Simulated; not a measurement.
# La4Te4Ru4S4, PBE: a self-consistent calculation at fixed positions

Program: an electronic-structure code (development build), plane waves with its own PAW datasets. The cell is a known structure type with other elements put in, at an estimated volume. It was generated, and needn't be a real material.

## Input

Lengths are in Å, energies in eV and positions fractional. Keys for the starting density, mixing and convergence are left out.

```yaml
crystal:
  lattice:
    - [6.482349, 0.0, 0.0]
    - [0.0, 7.75347, 0.0]
    - [-0.655261, 0.0, 7.422511]
  atoms:
    - { symbol: La, position: [0.35383, 0.03108, 0.22166] }
    - { symbol: La, position: [0.64617, 0.53108, 0.27834] }
    - { symbol: La, position: [0.64617, 0.96892, 0.77834] }
    - { symbol: La, position: [0.35383, 0.46892, 0.72166] }
    - { symbol: Te, position: [0.12498, 0.39784, 0.27801] }
    - { symbol: Te, position: [0.87502, 0.89784, 0.22199] }
    - { symbol: Te, position: [0.87502, 0.60216, 0.72199] }
    - { symbol: Te, position: [0.12498, 0.10216, 0.77801] }
    - { symbol: Ru, position: [0.06688, 0.66396, 0.04289] }
    - { symbol: Ru, position: [0.93312, 0.16396, 0.45711] }
    - { symbol: Ru, position: [0.93312, 0.33604, 0.95711] }
    - { symbol: Ru, position: [0.06688, 0.83604, 0.54289] }
    - { symbol: S, position: [0.59187, 0.27128, 0.00154] }
    - { symbol: S, position: [0.40813, 0.77128, 0.49846] }
    - { symbol: S, position: [0.40813, 0.72872, 0.99846] }
    - { symbol: S, position: [0.59187, 0.22872, 0.50154] }
kpoints:
  mp_grid: { grid: [3, 3, 3], shift: [0.5, 0.0, 0.0] }
magnetization:
  spin_polarized: false
scf:
  occupations: { method: fermi_dirac }
  lower_state_search: "off"
hamiltonian:
  pseudopotentials: { kind: paw }
  xc: pbe
total_charge: 1
basis:
  ecutwfc: 420
```

## Result

- Free energy: -80071.6595 eV per cell, -5004.4787 eV per atom (its zero depends on the PAW datasets)
- Energy extrapolated to zero smearing: -80071.4678 eV per cell
- Valence electrons: 195
- k-points at the start of the run: 10
- Spin: not polarised

Electrons near each atom are the smooth valence density's integral over a sphere (radii in Å: La 1.40, Te 1.40, Ru 1.40, S 1.32). The spheres may overlap, only waves up to 11 Å⁻¹ are summed, and the values aren't ionic charges.

| Atom | Electrons |
|---|---|
| La 1 | 8.18 |
| La 2 | 8.18 |
| La 3 | 8.18 |
| La 4 | 8.18 |
| Te 5 | 14.22 |
| Te 6 | 14.22 |
| Te 7 | 14.22 |
| Te 8 | 14.22 |
| Ru 9 | 15.14 |
| Ru 10 | 15.14 |
| Ru 11 | 15.14 |
| Ru 12 | 15.14 |
| S 13 | 5.47 |
| S 14 | 5.47 |
| S 15 | 5.47 |
| S 16 | 5.47 |

Long-wave Fourier components of the smooth valence density, as its integral over the cell times exp(-iG·r), in electrons:

| h k l | d, Å | Re | Im |
|---|---|---|---|
| 1 0 0 | 6.457 | 53.9 | 0.00 |
| 0 1 1 | 5.362 | -16.7 | 0.00 |
| 0 1 -1 | 5.362 | -16.7 | 0.00 |
| 1 1 0 | 4.962 | 1.95 | 0.00 |
| 1 -1 0 | 4.962 | -1.95 | 0.00 |
| 1 1 -1 | 4.260 | -28.3 | 0.00 |
| 1 -1 -1 | 4.260 | -28.3 | 0.00 |
| 1 1 1 | 4.002 | -7.62 | 0.00 |
| 1 -1 1 | 4.002 | -7.62 | 0.00 |
| 0 2 0 | 3.877 | -2.47 | 0.00 |
| 0 0 2 | 3.711 | -8.54 | 0.00 |
| 0 2 1 | 3.436 | 22.0 | 0.00 |
| 0 2 -1 | 3.436 | -22.0 | 0.00 |
| 0 1 2 | 3.348 | 25.5 | 0.00 |

This state isn't known to be the ground state.
